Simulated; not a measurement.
# Cl8Au4Br, a composed functional: a self-consistent calculation at fixed positions

Program: an electronic-structure code (development build), plane waves with its own PAW datasets. The cell is a crystal's, with a point defect. It was generated, and needn't be a real material.

## Input

Lengths are in Å, energies in eV and positions fractional. Keys for the starting density, mixing and convergence are left out.

```yaml
crystal:
  lattice:
    - [7.621904, -0.034637, -0.157528]
    - [0.173488, 6.991285, -0.062148]
    - [-2.324333, -0.511849, 6.917267]
  atoms:
    - { symbol: Cl, position: [0.306301, 0.209674, 0.156925] }
    - { symbol: Cl, position: [0.696858, 0.788283, 0.851894] }
    - { symbol: Au, position: [0.089946, 0.227803, 0.38143] }
    - { symbol: Au, position: [0.906218, 0.771612, 0.618876] }
    - { symbol: Cl, position: [0.821241, 0.263562, 0.108053] }
    - { symbol: Cl, position: [0.176735, 0.725475, 0.906599] }
    - { symbol: Cl, position: [0.369568, 0.206442, 0.661463] }
    - { symbol: Cl, position: [0.63691, 0.810511, 0.3378] }
    - { symbol: Cl, position: [0.888442, 0.2478, 0.57758] }
    - { symbol: Cl, position: [0.115845, 0.742122, 0.424228] }
    - { symbol: Au, position: [0.461722, 0.508779, 0.262881] }
    - { symbol: Au, position: [0.528006, 0.502862, 0.741589] }
    - { symbol: Br, position: [0.081414, 0.085586, 0.84398] }
kpoints:
  mp_grid: { grid: [3, 3, 3], shift: [0.0, 0.5, 0.5] }
magnetization:
  spin_polarized: false
scf:
  occupations: { method: fermi_dirac }
  lower_state_search: "off"
hamiltonian:
  pseudopotentials: { kind: paw }
  xc: { exchange: slater, correlation: lda }
basis:
  ecutwfc: 420
```

## Result

- Free energy: -62504.6250 eV per cell, -4808.0481 eV per atom (its zero depends on the PAW datasets)
- Energy extrapolated to zero smearing: -62504.4649 eV per cell
- Valence electrons: 139
- k-points at the start of the run: 14
- Spin: not polarised

Electrons near each atom are the smooth valence density's integral over a sphere (radii in Å: Cl 1.28, Au 1.40, Br 1.40). The spheres may overlap, only waves up to 11 Å⁻¹ are summed, and the values aren't ionic charges.

| Atom | Electrons |
|---|---|
| Cl 1 | 6.16 |
| Cl 2 | 6.12 |
| Au 3 | 17.74 |
| Au 4 | 17.72 |
| Cl 5 | 6.12 |
| Cl 6 | 6.07 |
| Cl 7 | 6.20 |
| Cl 8 | 6.14 |
| Cl 9 | 6.10 |
| Cl 10 | 6.06 |
| Au 11 | 17.66 |
| Au 12 | 17.74 |
| Br 13 | 6.00 |

Long-wave Fourier components of the smooth valence density, as its integral over the cell times exp(-iG·r), in electrons:

| h k l | d, Å | Re | Im |
|---|---|---|---|
| 1 0 0 | 7.178 | 2.62 | -3.44 |
| 0 1 0 | 6.967 | -19.4 | -1.81 |
| 0 0 1 | 6.863 | -24.5 | 4.19 |
| 1 0 -1 | 6.088 | -1.62 | -4.63 |
| 0 1 -1 | 5.109 | 19.8 | -3.92 |
| 1 -1 0 | 5.022 | 52.6 | 3.04 |
| 1 1 0 | 4.977 | 15.3 | -3.19 |
| 1 1 -1 | 4.745 | 20.9 | -4.04 |
| 0 1 1 | 4.696 | -19.1 | 1.79 |
| 1 -1 -1 | 4.439 | -36.4 | -5.47 |
| 1 0 1 | 4.291 | -29.5 | 1.71 |
| 1 -1 1 | 3.753 | 8.77 | 4.02 |
| 2 0 -1 | 3.738 | -11.6 | -4.90 |
| 1 0 -2 | 3.603 | 19.1 | -1.40 |

This state isn't known to be the ground state.
